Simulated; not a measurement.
# F4Mn2, r2SCAN +U with spin-orbit coupling: a self-consistent calculation at fixed positions

Program: an electronic-structure code (development build), plane waves with its own PAW datasets. The cell is strained, with displaced atoms. It was generated, and needn't be a real material.

## Input

Lengths are in Å, energies in eV and positions fractional. Keys for the starting density, mixing and convergence are left out.

```yaml
crystal:
  lattice:
    - [4.888195, -0.078471, -0.019164]
    - [-0.078471, 4.76291, -0.118945]
    - [-0.013054, -0.081022, 3.23808]
  atoms:
    - { symbol: F, position: [0.311517, 0.322103, 0.017499] }
    - { symbol: F, position: [0.195576, 0.802869, 0.478436] }
    - { symbol: F, position: [0.694683, 0.702217, 0.974168] }
    - { symbol: F, position: [0.813082, 0.201091, 0.504222] }
    - { symbol: Mn, position: [0.993742, 0.026738, 0.018863], spin: 4.5, spin_axis: [-0.00403, -0.02501, 0.99968] }
    - { symbol: Mn, position: [0.505451, 0.496114, 0.502036], spin: -4.5, spin_axis: [-0.00403, -0.02501, 0.99968] }
kpoints:
  mp_grid: { grid: [4, 4, 6], shift: [0.0, 0.5, 0.0] }
magnetization:
  noncollinear: true
  spin_orbit: true
scf:
  occupations: { method: fermi_dirac }
hamiltonian:
  pseudopotentials: { kind: paw_fr }
  xc: r2scan
  hubbard:
    projectors: all-electron-ortho-atomic
    sites: [{ species: Mn, l: d, u_eff: 5.18 }]
basis:
  ecutwfc: 500
```

## Result

- Free energy: -11048.9164 eV per cell, -1841.4861 eV per atom (its zero depends on the PAW datasets)
- Energy extrapolated to zero smearing: -11048.9164 eV per cell
- Valence electrons: 58
- k-points at the start of the run: 96
- Spin: spinor wavefunctions
- Total spin moment of the cell: about (0.0, 0.0, 0.0) μB

Electrons near each atom are the smooth valence density's integral over a sphere (radii in Å: F 0.96, Mn 1.40). The spheres may overlap, only waves up to 11 Å⁻¹ are summed, and the values aren't ionic charges. The spin moments are the program's own, under a smooth weight round each atom that overlaps its neighbours', so an atom can show some of a neighbour's spin and they needn't add up to the total.

| Atom | Electrons | Spin moment (x, y, z), μB |
|---|---|---|
| F 1 | 6.82 | 0.00, 0.01, -0.20 |
| F 2 | 6.76 | 0.00, 0.00, 0.09 |
| F 3 | 6.80 | 0.00, 0.00, -0.17 |
| F 4 | 6.81 | 0.00, -0.01, 0.23 |
| Mn 5 | 14.20 | -0.02, -0.11, 4.38 |
| Mn 6 | 14.29 | 0.02, 0.11, -4.38 |

Eigenvalues of the Hubbard occupation matrices (spin and orbital together):

- Mn 5 3d: 0.02 0.02 0.02 0.06 0.06 0.99 0.99 1.00 1.00 1.00
- Mn 6 3d: 0.02 0.02 0.02 0.05 0.07 0.99 1.00 1.00 1.00 1.00

Long-wave Fourier components of the smooth valence density, as its integral over the cell times exp(-iG·r), in electrons:

| h k l | d, Å | Re | Im |
|---|---|---|---|
| 1 0 0 | 4.886 | 0.03 | 0.86 |
| 0 1 0 | 4.756 | -0.85 | -2.01 |
| 1 -1 0 | 3.466 | 24.5 | 2.42 |
| 1 1 0 | 3.354 | 24.8 | -1.15 |
| 0 0 1 | 3.235 | -0.14 | -1.46 |
| 0 1 -1 | 2.740 | 13.0 | 0.41 |
| 1 0 -1 | 2.709 | 14.0 | 1.67 |
| 1 0 1 | 2.686 | 9.75 | -1.38 |
| 0 1 1 | 2.615 | 11.2 | -2.42 |
| 2 0 0 | 2.443 | 3.79 | 0.77 |
| 1 -1 1 | 2.401 | 16.3 | 2.50 |
| 1 1 -1 | 2.378 | -17.2 | 1.73 |
| 0 2 0 | 2.378 | 2.89 | -1.27 |
| 1 -1 -1 | 2.330 | 16.4 | 2.97 |

This state isn't known to be the ground state.
